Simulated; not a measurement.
# La4Ga10, PBE: a self-consistent calculation at fixed positions

Program: an electronic-structure code (development build), plane waves with its own PAW datasets. The cell is a known structure type with other elements put in, then strained and with its atoms displaced. It was generated, and needn't be a real material.

## Input

Lengths are in Å, energies in eV and positions fractional. Keys for the starting density, mixing and convergence are left out.

```yaml
crystal:
  lattice:
    - [4.199297, -0.018896, 0.046746]
    - [2.172845, -16.427992, 0.366373]
    - [-0.047424, 0.089831, -4.311462]
  atoms:
    - { symbol: La, position: [0.413409, 0.132098, 0.99564] }
    - { symbol: La, position: [0.562825, 0.862651, 0.008462] }
    - { symbol: La, position: [0.283351, 0.416436, 0.962869] }
    - { symbol: La, position: [0.73234, 0.582482, 0.010589] }
    - { symbol: Ga, position: [0.990444, 0.003064, 0.998583] }
    - { symbol: Ga, position: [0.492913, 0.993115, 0.523737] }
    - { symbol: Ga, position: [0.177666, 0.722724, 0.942891] }
    - { symbol: Ga, position: [0.883597, 0.268631, 0.010585] }
    - { symbol: Ga, position: [0.342197, 0.283309, 0.483819] }
    - { symbol: Ga, position: [0.619416, 0.731314, 0.509546] }
    - { symbol: Ga, position: [0.111331, 0.857419, 0.498556] }
    - { symbol: Ga, position: [0.909998, 0.137923, 0.512] }
    - { symbol: Ga, position: [0.225279, 0.557074, 0.464359] }
    - { symbol: Ga, position: [0.747198, 0.440495, 0.548414] }
kpoints:
  mp_grid: { grid: [4, 2, 4], shift: [0.5, 0.0, 0.0] }
magnetization:
  spin_polarized: false
scf:
  occupations: { method: fermi_dirac }
  lower_state_search: "off"
hamiltonian:
  pseudopotentials: { kind: paw }
  xc: pbe
basis:
  ecutwfc: 420
```

## Result

- Free energy: -62835.1038 eV per cell, -4488.2217 eV per atom (its zero depends on the PAW datasets)
- Energy extrapolated to zero smearing: -62834.9559 eV per cell
- Valence electrons: 174
- k-points at the start of the run: 16
- Spin: not polarised

Electrons near each atom are the smooth valence density's integral over a sphere (radii in Å: La 1.40, Ga 1.40). The spheres may overlap, only waves up to 11 Å⁻¹ are summed, and the values aren't ionic charges.

| Atom | Electrons |
|---|---|
| La 1 | 8.42 |
| La 2 | 8.44 |
| La 3 | 8.43 |
| La 4 | 8.40 |
| Ga 5 | 11.99 |
| Ga 6 | 11.98 |
| Ga 7 | 11.94 |
| Ga 8 | 11.92 |
| Ga 9 | 11.90 |
| Ga 10 | 11.96 |
| Ga 11 | 12.06 |
| Ga 12 | 12.02 |
| Ga 13 | 12.10 |
| Ga 14 | 12.14 |

Long-wave Fourier components of the smooth valence density, as its integral over the cell times exp(-iG·r), in electrons:

| h k l | d, Å | Re | Im |
|---|---|---|---|
| 0 1 0 | 16.407 | 5.81 | 0.63 |
| 0 2 0 | 8.204 | -1.34 | 1.58 |
| 0 3 0 | 5.469 | -0.58 | -1.66 |
| 0 0 1 | 4.308 | -16.6 | 6.74 |
| 0 1 -1 | 4.210 | 5.97 | -1.49 |
| 1 1 0 | 4.169 | 11.5 | -5.31 |
| 1 0 0 | 4.160 | 4.20 | -5.67 |
| 0 1 1 | 4.125 | 1.83 | -1.58 |
| 0 4 0 | 4.102 | 19.1 | -2.08 |
| 1 2 0 | 3.930 | 2.47 | -0.83 |
| 1 -1 0 | 3.909 | -3.31 | 6.35 |
| 0 2 -1 | 3.881 | -4.12 | -4.23 |
| 0 2 1 | 3.750 | -8.08 | -3.81 |
| 1 3 0 | 3.550 | 1.47 | 2.29 |

This state isn't known to be the ground state.
